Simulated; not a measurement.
# P10Pt6, PBE: a self-consistent calculation at fixed positions

Program: an electronic-structure code (development build), plane waves with its own PAW datasets. The cell is a known structure type with other elements put in, then strained and with its atoms displaced. It was generated, and needn't be a real material.

## Input

Lengths are in Å, energies in eV and positions fractional. Keys for the starting density, mixing and convergence are left out.

```yaml
crystal:
  lattice:
    - [0.003644, 6.880814, 0.030686]
    - [6.860147, 0.003644, -0.017681]
    - [3.448066, 3.414165, -6.272073]
  atoms:
    - { symbol: P, position: [0.017414, 0.025115, 0.977933] }
    - { symbol: P, position: [0.534096, 0.508726, 0.985521] }
    - { symbol: Pt, position: [0.292946, 0.241076, 0.497851] }
    - { symbol: Pt, position: [0.808257, 0.748541, 0.485653] }
    - { symbol: P, position: [0.819186, 0.31615, 0.738274] }
    - { symbol: P, position: [0.291688, 0.450615, 0.745726] }
    - { symbol: P, position: [0.4322, 0.986244, 0.731927] }
    - { symbol: P, position: [0.960458, 0.811041, 0.713799] }
    - { symbol: P, position: [0.68027, 0.507062, 0.303519] }
    - { symbol: P, position: [0.205688, 0.680962, 0.299506] }
    - { symbol: P, position: [0.965324, 0.141007, 0.327109] }
    - { symbol: P, position: [0.571045, 0.046239, 0.260346] }
    - { symbol: Pt, position: [0.829395, 0.402092, 0.003068] }
    - { symbol: Pt, position: [0.336868, 0.103132, 0.027403] }
    - { symbol: Pt, position: [0.126746, 0.63263, 0.003514] }
    - { symbol: Pt, position: [0.60201, 0.85317, 0.980465] }
kpoints:
  mp_grid: { grid: [3, 3, 3], shift: [0.5, 0.5, 0.0] }
magnetization:
  spin_polarized: false
scf:
  occupations: { method: fermi_dirac }
  lower_state_search: "off"
hamiltonian:
  pseudopotentials: { kind: paw }
  xc: pbe
total_charge: 2
basis:
  ecutwfc: 420
```

## Result

- Free energy: -82712.1931 eV per cell, -5169.5121 eV per atom (its zero depends on the PAW datasets)
- Energy extrapolated to zero smearing: -82712.0565 eV per cell
- Valence electrons: 156
- k-points at the start of the run: 14
- Spin: not polarised

Electrons near each atom are the smooth valence density's integral over a sphere (radii in Å: P 1.39, Pt 1.40). The spheres may overlap, only waves up to 11 Å⁻¹ are summed, and the values aren't ionic charges.

| Atom | Electrons |
|---|---|
| P 1 | 4.10 |
| P 2 | 4.58 |
| Pt 3 | 16.66 |
| Pt 4 | 16.72 |
| P 5 | 4.05 |
| P 6 | 3.98 |
| P 7 | 4.27 |
| P 8 | 4.17 |
| P 9 | 4.04 |
| P 10 | 4.10 |
| P 11 | 4.05 |
| P 12 | 4.06 |
| Pt 13 | 17.29 |
| Pt 14 | 16.95 |
| Pt 15 | 16.83 |
| Pt 16 | 17.00 |

Long-wave Fourier components of the smooth valence density, as its integral over the cell times exp(-iG·r), in electrons:

| h k l | d, Å | Re | Im |
|---|---|---|---|
| 0 0 1 | 6.278 | 32.8 | -1.48 |
| 1 0 0 | 6.057 | -0.21 | -0.20 |
| 0 1 1 | 6.033 | -3.79 | 4.16 |
| 1 0 1 | 6.011 | -4.57 | -0.51 |
| 0 1 0 | 6.007 | 0.02 | 4.10 |
| 1 1 1 | 4.861 | 4.82 | -19.5 |
| 1 -1 0 | 4.855 | 1.53 | -17.2 |
| 1 -1 -1 | 3.860 | -39.7 | 2.35 |
| 1 1 0 | 3.848 | -39.6 | -0.96 |
| 1 1 2 | 3.838 | -41.4 | -1.22 |
| 1 -1 1 | 3.822 | -45.6 | 2.89 |
| 1 0 -1 | 3.590 | -3.83 | -0.99 |
| 0 1 2 | 3.581 | -7.47 | 3.00 |
| 0 1 -1 | 3.565 | -0.98 | 4.81 |

This state isn't known to be the ground state.
